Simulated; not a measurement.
# Cl4Bi2Cu2S2, a composed functional: a self-consistent calculation at fixed positions

Program: an electronic-structure code (development build), plane waves with its own PAW datasets. The cell is a known structure type with other elements put in, at an estimated volume. It was generated, and needn't be a real material.

## Input

Lengths are in Å, energies in eV and positions fractional. Keys for the starting density, mixing and convergence are left out.

```yaml
crystal:
  lattice:
    - [3.907686, 0.0, 0.0]
    - [1.953843, -6.746687, 0.0]
    - [0.0, 0.0, -8.683309]
  atoms:
    - { symbol: Cl, position: [0.34378, 0.31244, 0.43785] }
    - { symbol: Cl, position: [0.65622, 0.68756, 0.93785] }
    - { symbol: Cl, position: [0.65622, 0.68756, 0.56215] }
    - { symbol: Cl, position: [0.34378, 0.31244, 0.06215] }
    - { symbol: Bi, position: [0.29152, 0.41696, 0.75] }
    - { symbol: Bi, position: [0.70848, 0.58304, 0.25] }
    - { symbol: Cu, position: [0.0, 0.0, 0.5] }
    - { symbol: Cu, position: [0.0, 0.0, 0.0] }
    - { symbol: S, position: [0.91903, 0.16194, 0.75] }
    - { symbol: S, position: [0.08097, 0.83806, 0.25] }
kpoints:
  mp_grid: { grid: [5, 3, 2], shift: [0.0, 0.5, 0.5] }
magnetization:
  spin_polarized: false
scf:
  occupations: { method: fermi_dirac, width: 0.0529 }
  lower_state_search: "off"
hamiltonian:
  pseudopotentials: { kind: paw }
  xc: { exchange: r2scan, correlation: pbesol }
basis:
  ecutwfc: 500
```

## Result

- Free energy: -44293.8912 eV per cell, -4429.3891 eV per atom (its zero depends on the PAW datasets)
- Energy extrapolated to zero smearing: -44293.8912 eV per cell
- Valence electrons: 108
- k-points at the start of the run: 8
- Spin: not polarised

Electrons near each atom are the smooth valence density's integral over a sphere (radii in Å: Cl 1.28, Bi 1.40, Cu 1.40, S 1.32). The spheres may overlap, only waves up to 11 Å⁻¹ are summed, and the values aren't ionic charges.

| Atom | Electrons |
|---|---|
| Cl 1 | 6.24 |
| Cl 2 | 6.24 |
| Cl 3 | 6.24 |
| Cl 4 | 6.24 |
| Bi 5 | 12.55 |
| Bi 6 | 12.55 |
| Cu 7 | 18.16 |
| Cu 8 | 18.16 |
| S 9 | 5.42 |
| S 10 | 5.42 |

Long-wave Fourier components of the smooth valence density, as its integral over the cell times exp(-iG·r), in electrons:

| h k l | d, Å | Re | Im |
|---|---|---|---|
| 0 1 0 | 6.747 | 9.64 | 0.00 |
| 0 1 1 | 5.328 | 11.5 | 0.00 |
| 0 1 -1 | 5.328 | -11.5 | 0.00 |
| 0 0 2 | 4.342 | 18.4 | 0.00 |
| 1 0 0 | 3.753 | 23.0 | 0.00 |
| 1 1 0 | 3.753 | 23.0 | 0.00 |
| 0 1 2 | 3.651 | 39.1 | 0.00 |
| 0 1 -2 | 3.651 | 39.1 | 0.00 |
| 1 0 1 | 3.445 | 8.70 | 0.00 |
| 1 0 -1 | 3.445 | -8.70 | 0.00 |
| 1 1 1 | 3.445 | -8.70 | 0.00 |
| 1 1 -1 | 3.445 | 8.70 | 0.00 |
| 0 2 0 | 3.373 | 25.0 | 0.00 |
| 0 2 1 | 3.144 | -5.04 | 0.00 |

This state isn't known to be the ground state.
